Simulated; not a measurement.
# S8Tl4Au2P2, PBE: a self-consistent calculation at fixed positions

Program: an electronic-structure code (development build), plane waves with its own PAW datasets. The cell is strained, with displaced atoms. It was generated, and needn't be a real material.

## Input

Lengths are in Å, energies in eV and positions fractional. Keys for the starting density, mixing and convergence are left out.

```yaml
crystal:
  lattice:
    - [6.554051, 0.042965, -0.022873]
    - [0.044362, 6.674639, -0.021427]
    - [-0.657202, -0.033565, 9.441618]
  atoms:
    - { symbol: S, position: [0.882906, 0.489113, 0.228298] }
    - { symbol: S, position: [0.116965, 0.99073, 0.763276] }
    - { symbol: S, position: [0.113912, 0.504071, 0.766127] }
    - { symbol: S, position: [0.881587, 0.003135, 0.226588] }
    - { symbol: Tl, position: [0.425269, 0.249, 0.151925] }
    - { symbol: Tl, position: [0.575461, 0.755171, 0.839844] }
    - { symbol: S, position: [0.304441, 0.254773, 0.512239] }
    - { symbol: S, position: [0.699194, 0.750819, 0.485225] }
    - { symbol: Au, position: [0.002787, 0.497274, 0.000267] }
    - { symbol: Au, position: [0.999298, 0.006956, 0.997763] }
    - { symbol: P, position: [0.282443, 0.24904, 0.724527] }
    - { symbol: P, position: [0.70424, 0.747633, 0.263918] }
    - { symbol: Tl, position: [0.784928, 0.250603, 0.536434] }
    - { symbol: Tl, position: [0.213057, 0.745484, 0.457352] }
    - { symbol: S, position: [0.560414, 0.252471, 0.842132] }
    - { symbol: S, position: [0.435337, 0.752628, 0.154308] }
kpoints:
  mp_grid: { grid: [3, 3, 2], shift: [0.5, 0.5, 0.0] }
magnetization:
  spin_polarized: false
scf:
  occupations: { method: fermi_dirac }
  lower_state_search: "off"
hamiltonian:
  pseudopotentials: { kind: paw }
  xc: pbe
basis:
  ecutwfc: 420
```

## Result

- Free energy: -80808.7083 eV per cell, -5050.5443 eV per atom (its zero depends on the PAW datasets)
- Energy extrapolated to zero smearing: -80808.7081 eV per cell
- Valence electrons: 148
- k-points at the start of the run: 10
- Spin: not polarised

Electrons near each atom are the smooth valence density's integral over a sphere (radii in Å: S 1.32, Tl 1.40, Au 1.40, P 1.39). The spheres may overlap, only waves up to 11 Å⁻¹ are summed, and the values aren't ionic charges.

| Atom | Electrons |
|---|---|
| S 1 | 5.44 |
| S 2 | 5.43 |
| S 3 | 5.47 |
| S 4 | 5.43 |
| Tl 5 | 11.12 |
| Tl 6 | 11.11 |
| S 7 | 5.42 |
| S 8 | 5.34 |
| Au 9 | 17.83 |
| Au 10 | 17.82 |
| P 11 | 5.51 |
| P 12 | 5.45 |
| Tl 13 | 11.13 |
| Tl 14 | 11.13 |
| S 15 | 5.37 |
| S 16 | 5.46 |

Long-wave Fourier components of the smooth valence density, as the integral over the cell of the density times exp(-iG·r), in electrons:

| h k l | d, Å | Re | Im |
|---|---|---|---|
| 0 0 1 | 9.439 | 22.6 | 0.12 |
| 0 1 0 | 6.674 | -0.09 | -1.09 |
| 1 0 0 | 6.536 | 19.7 | -0.18 |
| 1 0 -1 | 5.567 | 13.4 | -0.23 |
| 0 1 -1 | 5.466 | -2.19 | -1.50 |
| 0 1 1 | 5.434 | 3.38 | -0.55 |
| 1 0 1 | 5.199 | 21.3 | 0.07 |
| 0 0 2 | 4.720 | 23.1 | -0.53 |
| 1 1 0 | 4.700 | -0.68 | -0.21 |
| 1 -1 0 | 4.640 | -0.26 | 1.59 |
| 1 1 -1 | 4.306 | -18.5 | -0.28 |
| 1 -1 -1 | 4.245 | 18.1 | 0.23 |
| 1 1 1 | 4.115 | -5.69 | -1.05 |
| 1 -1 1 | 4.088 | 5.28 | 1.48 |

This state isn't known to be the ground state.
